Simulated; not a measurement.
# Os, PBE: a self-consistent calculation at fixed positions

Program: an electronic-structure code (development build), plane waves with its own PAW datasets. The system is an isolated atom, molecule or cluster in a periodic box.

## Input

Lengths are in Å, energies in eV and positions fractional. Keys for the starting density, mixing and convergence are left out.

```yaml
crystal:
  lattice:
    - [11.310608, 0.0, 0.0]
    - [0.0, 11.946054, 0.0]
    - [0.0, 0.0, 11.327566]
  atoms:
    - { symbol: Os, position: [0.653547, 0.838183, 0.984098] }
kpoints:
  mp_grid: { grid: [1, 1, 1], shift: [0.0, 0.0, 0.0] }
magnetization:
  spin_polarized: false
scf:
  occupations: { method: fermi_dirac }
  lower_state_search: "off"
hamiltonian:
  pseudopotentials: { kind: paw }
  xc: pbe
basis:
  ecutwfc: 420
```

## Result

- Free energy: -11374.2838 eV per cell, -11374.2838 eV per atom (its zero depends on the PAW datasets)
- Energy extrapolated to zero smearing: -11373.9134 eV per cell
- Valence electrons: 16
- k-points at the start of the run: 1
- Spin: not polarised

Electrons near each atom are the smooth valence density's integral over a sphere (radii in Å: Os 1.40). The spheres may overlap, only waves up to 11 Å⁻¹ are summed, and the values aren't ionic charges.

| Atom | Electrons |
|---|---|
| Os 1 | 14.05 |

Long-wave Fourier components of the smooth valence density, as its integral over the cell times exp(-iG·r), in electrons:

| h k l | d, Å | Re | Im |
|---|---|---|---|
| 0 1 0 | 11.946 | 8.06 | 13.0 |
| 0 0 1 | 11.328 | 15.2 | 1.52 |
| 1 0 0 | 11.311 | -8.68 | 12.5 |
| 0 1 1 | 8.220 | 6.41 | 13.1 |
| 0 1 -1 | 8.220 | 8.89 | 11.6 |
| 1 1 0 | 8.213 | -14.6 | -0.76 |
| 1 -1 0 | 8.213 | 5.83 | 13.4 |
| 1 0 1 | 8.004 | -9.44 | 11.1 |
| 1 0 -1 | 8.004 | -7.05 | 12.7 |
| 1 1 1 | 6.649 | -13.8 | -2.11 |
| 1 1 -1 | 6.649 | -14.0 | 0.67 |
| 1 -1 1 | 6.649 | 4.27 | 13.3 |
| 1 -1 -1 | 6.649 | 6.83 | 12.2 |
| 0 2 0 | 5.973 | -6.05 | 12.1 |

This state isn't known to be the ground state.
